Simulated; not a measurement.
# Fe2Cl4, PBE0: a self-consistent calculation at fixed positions

Program: an electronic-structure code (development build), plane waves with its own PAW datasets. The cell is a known structure type with other elements put in, at an estimated volume. It was generated, and needn't be a real material.

## Input

Lengths are in Å, energies in eV and positions fractional. Keys for the starting density, mixing and convergence are left out.

```yaml
crystal:
  lattice:
    - [3.804108, 0.0, 0.0]
    - [0.0, 3.334835, 0.0]
    - [0.0, 0.0, 10.982989]
  atoms:
    - { symbol: Fe, position: [0.0, 0.5, 0.0], spin: 4.0 }
    - { symbol: Fe, position: [0.5, 0.0, 0.5], spin: -4.0 }
    - { symbol: Cl, position: [0.173, 0.0, 0.132] }
    - { symbol: Cl, position: [0.327, 0.5, 0.632] }
    - { symbol: Cl, position: [0.673, 0.5, 0.368] }
    - { symbol: Cl, position: [0.827, 0.0, 0.868] }
kpoints:
  mp_grid: { grid: [3, 3, 1], shift: [0, 0, 0] }
magnetization:
  spin_polarized: true
scf:
  occupations: { method: cold, width: 0.0311 }
hamiltonian:
  pseudopotentials: { kind: paw }
  xc: pbe0
basis:
  ecutwfc: 420
```

## Result

The hybrid ran on the mesh above. Its free energy and density were then corrected to a 5×5×2 mesh, by adding the change that a PBE run showed between the two meshes.

- Free energy: -13286.1905 eV per cell, -2214.3651 eV per atom (its zero depends on the PAW datasets)
- Valence electrons: 60
- k-points at the start of the run: 4
- Spin: collinear
- Total spin moment of the cell: about 0.0 μB

Electrons near each atom are the smooth valence density's integral over a sphere (radii in Å: Fe 1.40, Cl 1.28). The spheres may overlap, only waves up to 11 Å⁻¹ are summed, and the values aren't ionic charges. The spin moments are the program's own, from other spheres that don't overlap.

| Atom | Electrons | Spin moment, μB |
|---|---|---|
| Fe 1 | 15.28 | 3.52 |
| Fe 2 | 15.28 | -3.52 |
| Cl 3 | 6.32 | 0.10 |
| Cl 4 | 6.32 | -0.10 |
| Cl 5 | 6.32 | -0.10 |
| Cl 6 | 6.32 | 0.10 |

Long-wave Fourier components of the smooth valence density, as the integral over the cell of the density times exp(-iG·r), in electrons:

| h k l | d, Å | Re | Im |
|---|---|---|---|
| 0 0 2 | 5.492 | 26.0 | 0.00 |
| 1 0 1 | 3.595 | 30.0 | 0.00 |
| 1 0 -1 | 3.595 | 30.0 | 0.00 |
| 0 1 1 | 3.191 | -12.8 | 0.00 |
| 0 1 -1 | 3.191 | -12.8 | 0.00 |
| 1 0 2 | 3.127 | -13.1 | 0.00 |
| 1 0 -2 | 3.127 | 13.1 | 0.00 |
| 0 0 4 | 2.746 | 9.45 | 0.00 |
| 1 0 3 | 2.638 | 16.8 | 0.00 |
| 1 0 -3 | 2.638 | 16.8 | 0.00 |
| 1 1 0 | 2.508 | -15.4 | 0.00 |
| 1 -1 0 | 2.508 | -15.4 | 0.00 |
| 0 1 3 | 2.465 | -27.9 | 0.00 |
| 0 1 -3 | 2.465 | -27.9 | 0.00 |

This state isn't known to be the ground state. The atoms' spin moments are those before the correction to the finer mesh.
